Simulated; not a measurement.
# W2Se, a composed functional: a self-consistent calculation at fixed positions

Program: an electronic-structure code (development build), plane waves with its own PAW datasets. The cell is a known structure type with other elements put in, at an estimated volume. It was generated, and needn't be a real material.

## Input

Lengths are in Å, energies in eV and positions fractional. Keys for the starting density, mixing and convergence are left out.

```yaml
crystal:
  lattice:
    - [0.0, 3.421556, 3.421556]
    - [3.421556, 0.0, 3.421556]
    - [3.421556, 3.421556, 0.0]
  atoms:
    - { symbol: W, position: [0.25, 0.25, 0.25] }
    - { symbol: W, position: [0.75, 0.75, 0.75] }
    - { symbol: Se, position: [0.0, 0.0, 0.0] }
kpoints:
  mp_grid: { grid: [5, 5, 5], shift: [0.0, 0.0, 0.0] }
magnetization:
  spin_polarized: false
scf:
  occupations: { method: fermi_dirac }
  lower_state_search: "off"
hamiltonian:
  pseudopotentials: { kind: paw }
  xc: { exchange: { rpw86: 0.89, rpbe: 0.11 }, correlation: pbe }
basis:
  ecutwfc: 420
```

## Result

- Free energy: -26395.8814 eV per cell, -8798.6271 eV per atom (its zero depends on the PAW datasets)
- Energy extrapolated to zero smearing: -26395.7640 eV per cell
- Valence electrons: 44
- k-points at the start of the run: 10
- Spin: not polarised

Electrons near each atom are the smooth valence density's integral over a sphere (radii in Å: W 1.40, Se 1.40). The spheres may overlap, only waves up to 11 Å⁻¹ are summed, and the values aren't ionic charges.

| Atom | Electrons |
|---|---|
| W 1 | 11.83 |
| W 2 | 11.83 |
| Se 3 | 14.91 |

Long-wave Fourier components of the smooth valence density, as its integral over the cell times exp(-iG·r), in electrons:

| h k l | d, Å | Re | Im |
|---|---|---|---|
| 0 0 1 | 3.951 | 12.5 | 0.00 |
| 0 1 0 | 3.951 | 12.5 | 0.00 |
| 1 0 0 | 3.951 | 12.5 | 0.00 |
| 1 1 1 | 3.951 | 12.5 | 0.00 |
| 0 1 1 | 3.422 | -4.83 | 0.00 |
| 1 0 1 | 3.422 | -4.83 | 0.00 |
| 1 1 0 | 3.422 | -4.83 | 0.00 |
| 0 1 -1 | 2.419 | 20.1 | 0.00 |
| 1 0 -1 | 2.419 | 20.1 | 0.00 |
| 1 1 2 | 2.419 | 20.1 | 0.00 |
| 1 2 1 | 2.419 | 20.1 | 0.00 |
| 1 -1 0 | 2.419 | 20.1 | 0.00 |
| 2 1 1 | 2.419 | 20.1 | 0.00 |
| 0 1 2 | 2.063 | 7.94 | 0.00 |

This state isn't known to be the ground state.
